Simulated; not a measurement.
# Ag2Li4Pb2NdNi5, PBE: a self-consistent calculation at fixed positions

Program: an electronic-structure code (development build), plane waves with its own PAW datasets. The cell is a stack of two films. It was generated, and needn't be a real material.

## Input

Lengths are in Å, energies in eV and positions fractional. Keys for the starting density, mixing and convergence are left out.

```yaml
crystal:
  lattice:
    - [4.646379, -0.049701, 0.064967]
    - [2.366232, -4.068882, 0.086672]
    - [0.168318, -0.162113, 11.909566]
  atoms:
    - { symbol: Ag, position: [0.616766, 0.474416, 0.033658] }
    - { symbol: Ag, position: [0.95376, 0.823601, 0.330969] }
    - { symbol: Li, position: [0.257548, 0.183162, 0.18334] }
    - { symbol: Li, position: [0.637415, 0.456948, 0.487897] }
    - { symbol: Pb, position: [0.939309, 0.782623, 0.117519] }
    - { symbol: Pb, position: [0.284833, 0.141821, 0.410325] }
    - { symbol: Li, position: [0.652877, 0.454267, 0.264008] }
    - { symbol: Li, position: [0.988011, 0.763458, 0.565194] }
    - { symbol: Nd, position: [0.679829, 0.828067, 0.870356] }
    - { symbol: Ni, position: [0.18859, 0.288461, 0.724646] }
    - { symbol: Ni, position: [0.709191, 0.343061, 0.698685] }
    - { symbol: Ni, position: [0.21634, 0.833188, 0.710134] }
    - { symbol: Ni, position: [0.028101, 0.159794, 0.881752] }
    - { symbol: Ni, position: [0.32997, 0.523942, 0.872071] }
kpoints:
  mp_grid: { grid: [5, 5, 2], shift: [0.0, 0.0, 0.0] }
magnetization:
  spin_polarized: false
scf:
  occupations: { method: fermi_dirac }
  lower_state_search: "off"
hamiltonian:
  pseudopotentials: { kind: paw }
  xc: pbe
basis:
  ecutwfc: 420
```

## Result

- Free energy: -76339.4079 eV per cell, -5452.8149 eV per atom (its zero depends on the PAW datasets)
- Energy extrapolated to zero smearing: -76339.0599 eV per cell
- Valence electrons: 182
- k-points at the start of the run: 26
- Spin: not polarised

Electrons near each atom are the smooth valence density's integral over a sphere (radii in Å: Ag 1.40, Li 1.40, Pb 1.40, Nd 1.40, Ni 1.38). The spheres may overlap, only waves up to 11 Å⁻¹ are summed, and the values aren't ionic charges.

| Atom | Electrons |
|---|---|
| Ag 1 | 18.39 |
| Ag 2 | 18.24 |
| Li 3 | 2.85 |
| Li 4 | 2.75 |
| Pb 5 | 12.23 |
| Pb 6 | 12.16 |
| Li 7 | 2.79 |
| Li 8 | 2.86 |
| Nd 9 | 11.92 |
| Ni 10 | 18.24 |
| Ni 11 | 17.90 |
| Ni 12 | 18.10 |
| Ni 13 | 18.01 |
| Ni 14 | 18.08 |

Long-wave Fourier components of the smooth valence density, as its integral over the cell times exp(-iG·r), in electrons:

| h k l | d, Å | Re | Im |
|---|---|---|---|
| 0 0 1 | 11.903 | 24.6 | 44.9 |
| 0 0 2 | 5.952 | -30.9 | 24.7 |
| 1 1 0 | 4.064 | 26.4 | -2.68 |
| 0 1 0 | 4.042 | -10.3 | -5.15 |
| 1 0 0 | 3.991 | 18.4 | -12.5 |
| 0 0 3 | 3.968 | 20.5 | -26.3 |
| 1 1 1 | 3.891 | 36.8 | 13.7 |
| 0 1 1 | 3.859 | 6.36 | -9.51 |
| 1 1 -1 | 3.802 | -10.7 | -21.8 |
| 0 1 -1 | 3.797 | -43.7 | 14.5 |
| 1 0 1 | 3.797 | 16.0 | 5.13 |
| 1 0 -1 | 3.772 | -29.7 | 15.4 |
| 1 1 2 | 3.416 | -7.25 | -14.8 |
| 0 1 2 | 3.386 | -8.42 | 14.4 |

This state isn't known to be the ground state.
